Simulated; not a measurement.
# Se6Zr, a composed functional: a self-consistent calculation at fixed positions

Program: an electronic-structure code (development build), plane waves with its own PAW datasets. The cell is a crystal's, with a point defect. It was generated, and needn't be a real material.

## Input

Lengths are in Å, energies in eV and positions fractional. Keys for the starting density, mixing and convergence are left out.

```yaml
crystal:
  lattice:
    - [5.563141, 0.009681, -0.163124]
    - [0.006707, 3.75074, 0.074997]
    - [-1.546298, 0.185126, 9.281346]
  atoms:
    - { symbol: Se, position: [0.788434, 0.231064, 0.553785] }
    - { symbol: Se, position: [0.257313, 0.773539, 0.454519] }
    - { symbol: Zr, position: [0.264572, 0.274238, 0.648037] }
    - { symbol: Se, position: [0.440633, 0.185399, 0.168561] }
    - { symbol: Se, position: [0.544486, 0.758734, 0.831324] }
    - { symbol: Se, position: [0.843914, 0.235978, 0.156151] }
    - { symbol: Se, position: [0.117909, 0.722618, 0.823033] }
kpoints:
  mp_grid: { grid: [4, 5, 2], shift: [0.0, 0.0, 0.0] }
magnetization:
  spin_polarized: false
scf:
  occupations: { method: fermi_dirac }
  lower_state_search: "off"
hamiltonian:
  pseudopotentials: { kind: paw }
  xc: { exchange: { rpw86: 0.34, slater: 0.66 }, correlation: lyp }
basis:
  ecutwfc: 420
```

## Result

- Free energy: -36488.3915 eV per cell, -5212.6274 eV per atom (its zero depends on the PAW datasets)
- Energy extrapolated to zero smearing: -36488.2941 eV per cell
- Valence electrons: 108
- k-points at the start of the run: 22
- Spin: not polarised

Electrons near each atom are the smooth valence density's integral over a sphere (radii in Å: Se 1.40, Zr 1.40). The spheres may overlap, only waves up to 11 Å⁻¹ are summed, and the values aren't ionic charges.

| Atom | Electrons |
|---|---|
| Se 1 | 14.75 |
| Se 2 | 14.95 |
| Zr 3 | 10.14 |
| Se 4 | 14.76 |
| Se 5 | 14.99 |
| Se 6 | 14.75 |
| Se 7 | 15.02 |

Long-wave Fourier components of the smooth valence density, as its integral over the cell times exp(-iG·r), in electrons:

| h k l | d, Å | Re | Im |
|---|---|---|---|
| 0 0 1 | 9.226 | -5.46 | 10.5 |
| 1 0 0 | 5.460 | -6.52 | -8.68 |
| 1 0 -1 | 5.157 | -15.1 | 4.65 |
| 0 0 2 | 4.613 | -7.75 | -10.9 |
| 1 0 1 | 4.345 | 2.55 | 9.86 |
| 1 0 -2 | 3.917 | -10.4 | 3.80 |
| 0 1 0 | 3.748 | 6.58 | -6.25 |
| 0 1 1 | 3.523 | -27.3 | -4.01 |
| 0 1 -1 | 3.425 | 26.8 | 9.87 |
| 1 0 2 | 3.229 | 21.1 | 1.52 |
| 1 1 0 | 3.106 | 20.3 | -0.63 |
| 0 0 3 | 3.075 | -50.6 | -1.26 |
| 1 -1 0 | 3.075 | -30.5 | 3.14 |
| 1 -1 -1 | 3.050 | 18.1 | -8.23 |

This state isn't known to be the ground state.
